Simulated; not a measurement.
# Ni4S8Hf4, r2SCAN: a self-consistent calculation at fixed positions

Program: an electronic-structure code (development build), plane waves with its own PAW datasets. The cell is a known structure type with other elements put in, at an estimated volume. It was generated, and needn't be a real material.

## Input

Lengths are in Å, energies in eV and positions fractional. Keys for the starting density, mixing and convergence are left out.

```yaml
crystal:
  lattice:
    - [13.010136, 0.0, 0.0]
    - [0.0, 3.850141, 0.0]
    - [0.0, 0.0, 6.083711]
  atoms:
    - { symbol: Ni, position: [0.4465, 0.25, 0.3919] }
    - { symbol: Ni, position: [0.0535, 0.75, 0.8919] }
    - { symbol: Ni, position: [0.9465, 0.25, 0.1081] }
    - { symbol: Ni, position: [0.5535, 0.75, 0.6081] }
    - { symbol: S, position: [0.4623, 0.25, 0.7597] }
    - { symbol: S, position: [0.0377, 0.75, 0.2597] }
    - { symbol: S, position: [0.9623, 0.25, 0.7403] }
    - { symbol: S, position: [0.5377, 0.75, 0.2403] }
    - { symbol: Hf, position: [0.13488, 0.25, 0.4925] }
    - { symbol: Hf, position: [0.36512, 0.75, 0.9925] }
    - { symbol: Hf, position: [0.63488, 0.25, 0.0075] }
    - { symbol: Hf, position: [0.86512, 0.75, 0.5075] }
    - { symbol: S, position: [0.2934, 0.25, 0.231] }
    - { symbol: S, position: [0.2066, 0.75, 0.731] }
    - { symbol: S, position: [0.7934, 0.25, 0.269] }
    - { symbol: S, position: [0.7066, 0.75, 0.769] }
kpoints:
  mp_grid: { grid: [2, 5, 3], shift: [0.0, 0.5, 0.0] }
magnetization:
  spin_polarized: false
scf:
  occupations: { method: fermi_dirac }
  lower_state_search: "off"
hamiltonian:
  pseudopotentials: { kind: paw }
  xc: r2scan
basis:
  ecutwfc: 500
```

## Result

- Free energy: -93577.7452 eV per cell, -5848.6091 eV per atom (its zero depends on the PAW datasets)
- Energy extrapolated to zero smearing: -93577.7113 eV per cell
- Valence electrons: 224
- k-points at the start of the run: 12
- Spin: not polarised

Electrons near each atom are the smooth valence density's integral over a sphere (radii in Å: Ni 1.38, S 1.32, Hf 1.40). The spheres may overlap, only waves up to 11 Å⁻¹ are summed, and the values aren't ionic charges.

| Atom | Electrons |
|---|---|
| Ni 1 | 17.78 |
| Ni 2 | 17.78 |
| Ni 3 | 17.78 |
| Ni 4 | 17.78 |
| S 5 | 5.56 |
| S 6 | 5.56 |
| S 7 | 5.56 |
| S 8 | 5.56 |
| Hf 9 | 23.78 |
| Hf 10 | 23.78 |
| Hf 11 | 23.78 |
| Hf 12 | 23.78 |
| S 13 | 5.55 |
| S 14 | 5.55 |
| S 15 | 5.55 |
| S 16 | 5.55 |

Long-wave Fourier components of the smooth valence density, as its integral over the cell times exp(-iG·r), in electrons:

| h k l | d, Å | Re | Im |
|---|---|---|---|
| 2 0 0 | 6.505 | 41.7 | 0.00 |
| 1 0 1 | 5.511 | -12.9 | 0.00 |
| 1 0 -1 | 5.511 | -12.9 | 0.00 |
| 2 0 1 | 4.443 | 21.7 | 0.00 |
| 2 0 -1 | 4.443 | -21.7 | 0.00 |
| 3 0 1 | 3.531 | 87.2 | 0.00 |
| 3 0 -1 | 3.531 | 87.2 | 0.00 |
| 2 1 0 | 3.313 | -25.4 | 0.00 |
| 2 -1 0 | 3.313 | 25.4 | 0.00 |
| 0 1 1 | 3.253 | -38.9 | 0.00 |
| 0 1 -1 | 3.253 | 38.9 | 0.00 |
| 4 0 0 | 3.252 | -45.4 | 0.00 |
| 1 1 1 | 3.156 | 66.2 | 0.00 |
| 1 1 -1 | 3.156 | 66.2 | 0.00 |

This state isn't known to be the ground state.
